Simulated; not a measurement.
# TbCe7O16, r2SCAN: a self-consistent calculation at fixed positions

Program: an electronic-structure code (development build), plane waves with its own PAW datasets. The cell is a crystal's, with a point defect. It was generated, and needn't be a real material.

## Input

Lengths are in Å, energies in eV and positions fractional. Keys for the starting density, mixing and convergence are left out.

```yaml
crystal:
  lattice:
    - [0.0, 5.3626245, 5.3626245]
    - [5.3626245, 0.0, 5.3626245]
    - [5.3626245, 5.3626245, 0.0]
  atoms:
    - { symbol: Tb, position: [0.0, 0.0, 0.0], spin: 6.0 }
    - { symbol: Ce, position: [0.0, 0.0, 0.5] }
    - { symbol: Ce, position: [0.0, 0.5, 0.0] }
    - { symbol: Ce, position: [0.0, 0.5, 0.5] }
    - { symbol: Ce, position: [0.5, 0.0, 0.0] }
    - { symbol: Ce, position: [0.5, 0.0, 0.5] }
    - { symbol: Ce, position: [0.5, 0.5, 0.0] }
    - { symbol: Ce, position: [0.5, 0.5, 0.5] }
    - { symbol: O, position: [0.125, 0.125, 0.125] }
    - { symbol: O, position: [0.125, 0.125, 0.625] }
    - { symbol: O, position: [0.125, 0.625, 0.125] }
    - { symbol: O, position: [0.125, 0.625, 0.625] }
    - { symbol: O, position: [0.625, 0.125, 0.125] }
    - { symbol: O, position: [0.625, 0.125, 0.625] }
    - { symbol: O, position: [0.625, 0.625, 0.125] }
    - { symbol: O, position: [0.625, 0.625, 0.625] }
    - { symbol: O, position: [0.375, 0.375, 0.375] }
    - { symbol: O, position: [0.375, 0.375, 0.875] }
    - { symbol: O, position: [0.375, 0.875, 0.375] }
    - { symbol: O, position: [0.375, 0.875, 0.875] }
    - { symbol: O, position: [0.875, 0.375, 0.375] }
    - { symbol: O, position: [0.875, 0.375, 0.875] }
    - { symbol: O, position: [0.875, 0.875, 0.375] }
    - { symbol: O, position: [0.875, 0.875, 0.875] }
kpoints:
  mp_grid: { grid: [3, 3, 3], shift: [0.0, 0.0, 0.0] }
magnetization:
  spin_polarized: true
scf:
  occupations: { method: fermi_dirac }
hamiltonian:
  pseudopotentials: { kind: paw }
  xc: r2scan
basis:
  ecutwfc: 500
total_charge: -1
```

## Result

- Free energy: -65215.6410 eV per cell, -2717.3184 eV per atom (its zero depends on the PAW datasets)
- Energy extrapolated to zero smearing: -65215.5454 eV per cell
- Valence electrons: 200
- k-points at the start of the run: 14 (the crystal's symmetry wasn't imposed)
- Spin: collinear
- Total spin moment of the cell: about 6.3 μB

Electrons near each atom are the smooth valence density's integral over a sphere (radii in Å: Tb 1.40, Ce 1.40, O 0.95). The spheres may overlap, only waves up to 11 Å⁻¹ are summed, and the values aren't ionic charges. The spin moments are the program's own, from other spheres that don't overlap.

| Atom | Electrons | Spin moment, μB |
|---|---|---|
| Tb 1 | 16.82 | 6.10 |
| Ce 2 | 9.49 | 0.00 |
| Ce 3 | 9.49 | -0.01 |
| Ce 4 | 9.49 | -0.01 |
| Ce 5 | 9.49 | 0.00 |
| Ce 6 | 9.49 | 0.00 |
| Ce 7 | 9.49 | -0.01 |
| Ce 8 | 9.49 | -0.01 |
| O 9 | 5.76 | 0.01 |
| O 10 | 5.76 | 0.01 |
| O 11 | 5.76 | 0.01 |
| O 12 | 5.77 | 0.00 |
| O 13 | 5.76 | 0.01 |
| O 14 | 5.77 | 0.00 |
| O 15 | 5.77 | 0.00 |
| O 16 | 5.77 | 0.00 |
| O 17 | 5.77 | 0.00 |
| O 18 | 5.77 | 0.00 |
| O 19 | 5.77 | 0.00 |
| O 20 | 5.76 | 0.01 |
| O 21 | 5.77 | 0.00 |
| O 22 | 5.76 | 0.01 |
| O 23 | 5.76 | 0.01 |
| O 24 | 5.76 | 0.01 |

Long-wave Fourier components of the smooth valence density, as its integral over the cell times exp(-iG·r), in electrons:

| h k l | d, Å | Re | Im |
|---|---|---|---|
| 0 0 1 | 6.192 | 7.15 | 0.00 |
| 0 1 0 | 6.192 | 7.15 | 0.00 |
| 1 0 0 | 6.192 | 7.15 | 0.00 |
| 1 1 1 | 6.192 | 7.15 | 0.00 |
| 0 1 1 | 5.363 | 7.12 | 0.00 |
| 1 0 1 | 5.363 | 7.12 | 0.00 |
| 1 1 0 | 5.363 | 7.12 | 0.00 |
| 0 1 -1 | 3.792 | 7.08 | 0.00 |
| 1 0 -1 | 3.792 | 7.08 | 0.00 |
| 1 1 2 | 3.792 | 7.08 | 0.00 |
| 1 2 1 | 3.792 | 7.08 | 0.00 |
| 1 -1 0 | 3.792 | 7.08 | 0.00 |
| 2 1 1 | 3.792 | 7.08 | 0.00 |
| 0 1 2 | 3.234 | 6.97 | 0.00 |

This state isn't known to be the ground state. An open f shell has many self-consistent states, and a run often ends in a higher one.
